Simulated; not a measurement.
# C2H6, r2SCAN: a self-consistent calculation at fixed positions

Program: an electronic-structure code (development build), plane waves with its own PAW datasets. The system is an isolated atom, molecule or cluster in a periodic box.

## Input

Lengths are in Å, energies in eV and positions fractional. Keys for the starting density, mixing and convergence are left out.

```yaml
crystal:
  lattice:
    - [11.193445, 0.0, 0.0]
    - [0.0, 11.39204, 0.0]
    - [0.0, 0.0, 11.624466]
  atoms:
    - { symbol: C, position: [0.489787727, 0.511411519, 0.457398136] }
    - { symbol: C, position: [0.52281426, 0.465245277, 0.563534498] }
    - { symbol: H, position: [0.55146061, 0.483638969, 0.389234088] }
    - { symbol: H, position: [0.404222173, 0.471877818, 0.424144094] }
    - { symbol: H, position: [0.484408866, 0.602824558, 0.456195266] }
    - { symbol: H, position: [0.595777827, 0.397175442, 0.551046142] }
    - { symbol: H, position: [0.559356902, 0.538299438, 0.610765912] }
    - { symbol: H, position: [0.454579033, 0.419301291, 0.607799554] }
kpoints:
  mp_grid: { grid: [1, 1, 1], shift: [0.0, 0.0, 0.0] }
magnetization:
  spin_polarized: false
scf:
  occupations: { method: fixed }
  lower_state_search: "off"
hamiltonian:
  pseudopotentials: { kind: paw }
  xc: r2scan
basis:
  ecutwfc: 500
```

## Result

- Free energy: -599.9771 eV per cell, -74.9971 eV per atom (its zero depends on the PAW datasets)
- Valence electrons: 14
- k-points at the start of the run: 1
- Spin: not polarised

Electrons near each atom are the smooth valence density's integral over a sphere (radii in Å: C 1.06, H 0.66). The spheres may overlap, only waves up to 11 Å⁻¹ are summed, and the values aren't ionic charges.

| Atom | Electrons |
|---|---|
| C 1 | 4.86 |
| C 2 | 4.85 |
| H 3 | 0.88 |
| H 4 | 0.85 |
| H 5 | 0.95 |
| H 6 | 0.84 |
| H 7 | 0.90 |
| H 8 | 0.92 |

Long-wave Fourier components of the smooth valence density, as its integral over the cell times exp(-iG·r), in electrons:

| h k l | d, Å | Re | Im |
|---|---|---|---|
| 0 0 1 | 11.624 | -12.2 | 0.69 |
| 0 1 0 | 11.392 | -12.9 | -1.07 |
| 1 0 0 | 11.193 | -13.0 | 0.59 |
| 0 1 1 | 8.136 | 12.0 | 0.34 |
| 0 1 -1 | 8.136 | 10.5 | 1.43 |
| 1 0 1 | 8.063 | 10.8 | -1.12 |
| 1 0 -1 | 8.063 | 11.9 | 0.15 |
| 1 1 0 | 7.984 | 12.2 | 0.39 |
| 1 -1 0 | 7.984 | 11.7 | -1.41 |
| 1 1 1 | 6.581 | -10.9 | 0.21 |
| 1 1 -1 | 6.581 | -10.6 | -0.88 |
| 1 -1 1 | 6.581 | -8.97 | 1.62 |
| 1 -1 -1 | 6.581 | -11.4 | 0.66 |
| 0 0 2 | 5.812 | 7.88 | -0.92 |

This state isn't known to be the ground state.
